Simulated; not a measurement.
# RuKH3, RPBE with spin-orbit coupling: a self-consistent calculation at fixed positions

Program: an electronic-structure code (development build), plane waves with its own PAW datasets. The cell is a known structure type with other elements put in, then strained and with its atoms displaced. It was generated, and needn't be a real material.

## Input

Lengths are in Å, energies in eV and positions fractional. Keys for the starting density, mixing and convergence are left out.

```yaml
crystal:
  lattice:
    - [3.806049, -0.003634, 0.033294]
    - [-0.003634, 3.695239, -0.120155]
    - [0.033294, -0.120155, 3.921112]
  atoms:
    - { symbol: Ru, position: [0.997099, 0.044296, 0.032096] }
    - { symbol: K, position: [0.444165, 0.563411, 0.530677] }
    - { symbol: H, position: [0.515739, 0.010114, 0.000992] }
    - { symbol: H, position: [0.968755, 0.514774, 0.057894] }
    - { symbol: H, position: [0.013742, 0.955175, 0.518835] }
kpoints:
  mp_grid: { grid: [5, 5, 5], shift: [0.0, 0.5, 0.5] }
magnetization:
  noncollinear: true
  spin_orbit: true
scf:
  occupations: { method: fermi_dirac }
hamiltonian:
  pseudopotentials: { kind: paw_fr }
  xc: rpbe
basis:
  ecutwfc: 420
```

## Result

- Free energy: -7476.2424 eV per cell, -1495.2485 eV per atom (its zero depends on the PAW datasets)
- Energy extrapolated to zero smearing: -7476.2050 eV per cell
- Valence electrons: 28
- k-points at the start of the run: 63
- Spin: spinor wavefunctions, with every site's spin moment under 0.01 μB

Electrons near each atom are the smooth valence density's integral over a sphere (radii in Å: Ru 1.40, K 1.40, H 0.66). The spheres may overlap, only waves up to 11 Å⁻¹ are summed, and the values aren't ionic charges.

| Atom | Electrons |
|---|---|
| Ru 1 | 15.01 |
| K 2 | 7.98 |
| H 3 | 0.67 |
| H 4 | 0.69 |
| H 5 | 0.65 |

Long-wave Fourier components of the smooth valence density, as its integral over the cell times exp(-iG·r), in electrons:

| h k l | d, Å | Re | Im |
|---|---|---|---|
| 0 0 1 | 3.915 | 6.15 | -1.36 |
| 1 0 0 | 3.806 | 6.58 | -1.69 |
| 0 1 0 | 3.690 | 6.10 | -0.57 |
| 0 1 -1 | 2.774 | 12.9 | -2.12 |
| 1 0 1 | 2.752 | 12.7 | -0.78 |
| 1 0 -1 | 2.706 | 11.7 | 4.65 |
| 1 -1 0 | 2.651 | 10.8 | 5.19 |
| 1 1 0 | 2.648 | 12.0 | -2.25 |
| 0 1 1 | 2.604 | 10.4 | -6.17 |
| 1 -1 1 | 2.256 | 2.36 | -0.92 |
| 1 1 -1 | 2.228 | 1.87 | -1.22 |
| 1 1 1 | 2.160 | 1.12 | -1.95 |
| 1 -1 -1 | 2.139 | 2.34 | 0.25 |
| 0 0 2 | 1.957 | 8.87 | -3.62 |

This state isn't known to be the ground state.
